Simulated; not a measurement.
# B6N8, a composed functional: a self-consistent calculation at fixed positions

Program: an electronic-structure code (development build), plane waves with its own PAW datasets. The cell is a known structure type with other elements put in, then strained and with its atoms displaced. It was generated, and needn't be a real material.

## Input

Lengths are in Å, energies in eV and positions fractional. Keys for the starting density, mixing and convergence are left out.

```yaml
crystal:
  lattice:
    - [3.348091, 5.768482, 0.058295]
    - [-3.194056, 5.679549, 0.155854]
    - [-0.037286, 0.047253, 2.487554]
  atoms:
    - { symbol: B, position: [0.778449, 0.43204, 0.235829] }
    - { symbol: B, position: [0.627497, 0.168963, 0.739377] }
    - { symbol: B, position: [0.838896, 0.754788, 0.315064] }
    - { symbol: B, position: [0.262828, 0.595081, 0.788426] }
    - { symbol: B, position: [0.414014, 0.804638, 0.164772] }
    - { symbol: B, position: [0.177522, 0.23337, 0.665931] }
    - { symbol: "N", position: [0.030778, 0.303837, 0.230161] }
    - { symbol: "N", position: [0.706479, 0.340022, 0.786525] }
    - { symbol: "N", position: [0.687714, 0.036367, 0.287036] }
    - { symbol: "N", position: [0.981474, 0.696155, 0.748064] }
    - { symbol: "N", position: [0.284512, 0.66034, 0.223999] }
    - { symbol: "N", position: [0.287414, 0.993221, 0.821551] }
    - { symbol: "N", position: [0.686308, 0.650732, 0.18904] }
    - { symbol: "N", position: [0.316295, 0.345171, 0.820826] }
kpoints:
  mp_grid: { grid: [3, 3, 7], shift: [0.5, 0.0, 0.5] }
magnetization:
  spin_polarized: false
scf:
  occupations: { method: fermi_dirac, width: 0.0164 }
  lower_state_search: "off"
hamiltonian:
  pseudopotentials: { kind: paw }
  xc: { exchange: r2scan, correlation: pbesol }
total_charge: -1
basis:
  ecutwfc: 500
```

## Result

- Free energy: -4019.7372 eV per cell, -287.1241 eV per atom (its zero depends on the PAW datasets)
- Energy extrapolated to zero smearing: -4019.7332 eV per cell
- Valence electrons: 59
- k-points at the start of the run: 32
- Spin: not polarised

Electrons near each atom are the smooth valence density's integral over a sphere (radii in Å: B 1.15, N 1.02). The spheres may overlap, only waves up to 11 Å⁻¹ are summed, and the values aren't ionic charges.

| Atom | Electrons |
|---|---|
| B 1 | 5.67 |
| B 2 | 4.73 |
| B 3 | 4.76 |
| B 4 | 5.60 |
| B 5 | 4.37 |
| B 6 | 5.24 |
| N 7 | 5.50 |
| N 8 | 5.37 |
| N 9 | 5.47 |
| N 10 | 5.36 |
| N 11 | 5.75 |
| N 12 | 5.45 |
| N 13 | 5.68 |
| N 14 | 5.20 |

Long-wave Fourier components of the smooth valence density, as its integral over the cell times exp(-iG·r), in electrons:

| h k l | d, Å | Re | Im |
|---|---|---|---|
| 1 0 0 | 5.746 | -0.72 | -0.23 |
| 1 1 0 | 5.719 | -2.72 | -0.05 |
| 0 1 0 | 5.609 | -5.84 | -0.38 |
| 2 1 0 | 3.334 | -5.41 | -0.50 |
| 1 -1 0 | 3.269 | -3.86 | -0.46 |
| 1 2 0 | 3.254 | -4.88 | 1.04 |
| 2 0 0 | 2.873 | -12.6 | -1.08 |
| 2 2 0 | 2.860 | -9.91 | 1.63 |
| 0 2 0 | 2.805 | -6.39 | -1.99 |
| 0 0 1 | 2.485 | 4.31 | -0.42 |
| 1 1 1 | 2.312 | -3.82 | -1.79 |
| 0 1 1 | 2.311 | 3.25 | 0.71 |
| 1 0 -1 | 2.288 | -6.78 | -2.16 |
| 1 0 1 | 2.275 | 3.60 | -1.91 |

This state isn't known to be the ground state.
